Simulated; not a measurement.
# Tm2Ga6, PBE +U: a self-consistent calculation at fixed positions

Program: an electronic-structure code (development build), plane waves with its own PAW datasets. The cell matches entry 4001870 of the Crystallography Open Database, at 1.004 times its volume per atom.

## Input

Lengths are in Å, energies in eV and positions fractional. Keys for the starting density, mixing and convergence are left out.

```yaml
crystal:
  lattice:
    - [4.20862989, 4.20862989, 0.0]
    - [4.20862989, -4.20862989, 0.0]
    - [0.0, 0.0, 4.20862989]
  atoms:
    - { symbol: Tm, position: [0.0, 0.0, 0.0], spin: 2.0 }
    - { symbol: Tm, position: [0.5, 0.5, 0.0], spin: -2.0 }
    - { symbol: Ga, position: [0.25, 0.75, 0.5] }
    - { symbol: Ga, position: [0.75, 0.25, 0.5] }
    - { symbol: Ga, position: [0.25, 0.25, 0.5] }
    - { symbol: Ga, position: [0.75, 0.75, 0.5] }
    - { symbol: Ga, position: [0.0, 0.5, 0.0] }
    - { symbol: Ga, position: [0.5, 0.0, 0.0] }
kpoints:
  mp_grid: { grid: [3, 3, 4], shift: [0.5, 0.5, 0.5] }
magnetization:
  spin_polarized: true
scf:
  occupations: { method: cold, width: 0.0543 }
hamiltonian:
  pseudopotentials: { kind: paw }
  xc: pbe
  hubbard:
    projectors: all-electron-ortho-atomic
    sites: [{ species: Tm, l: f, u_eff: 5.24 }]
basis:
  ecutwfc: 420
```

## Result

- Free energy: -48523.1903 eV per cell, -6065.3988 eV per atom (its zero depends on the PAW datasets)
- Energy extrapolated to zero smearing: -48523.1916 eV per cell
- Valence electrons: 124
- k-points at the start of the run: 18 (the crystal's symmetry wasn't imposed)
- Spin: collinear
- Total spin moment of the cell: about 0.0 μB

Electrons near each atom are the smooth valence density's integral over a sphere (radii in Å: Tm 1.40, Ga 1.40). The spheres may overlap, only waves up to 11 Å⁻¹ are summed, and the values aren't ionic charges. The spin moments are the program's own, from other spheres that don't overlap.

| Atom | Electrons | Spin moment, μB |
|---|---|---|
| Tm 1 | 21.08 | 1.09 |
| Tm 2 | 21.08 | -1.09 |
| Ga 3 | 11.94 | 0.00 |
| Ga 4 | 11.94 | 0.00 |
| Ga 5 | 11.94 | 0.00 |
| Ga 6 | 11.94 | 0.00 |
| Ga 7 | 11.94 | 0.00 |
| Ga 8 | 11.94 | 0.00 |

Long-wave Fourier components of the smooth valence density, as its integral over the cell times exp(-iG·r), in electrons:

| h k l | d, Å | Re | Im |
|---|---|---|---|
| 0 0 1 | 4.209 | 16.1 | 0.00 |
| 1 1 0 | 4.209 | 16.1 | 0.00 |
| 1 -1 0 | 4.209 | 16.1 | 0.00 |
| 0 2 0 | 2.976 | 13.4 | 0.00 |
| 1 1 1 | 2.976 | 13.4 | 0.00 |
| 1 1 -1 | 2.976 | 13.3 | 0.00 |
| 1 -1 1 | 2.976 | 13.4 | 0.00 |
| 1 -1 -1 | 2.976 | 13.3 | 0.00 |
| 2 0 0 | 2.976 | 13.4 | 0.00 |
| 0 2 1 | 2.430 | 75.2 | 0.00 |
| 0 2 -1 | 2.430 | 75.2 | 0.00 |
| 2 0 1 | 2.430 | 75.2 | 0.00 |
| 2 0 -1 | 2.430 | 75.2 | 0.00 |
| 0 0 2 | 2.104 | 67.7 | 0.00 |

This state isn't known to be the ground state. An open f shell has many self-consistent states, and a run often ends in a higher one.
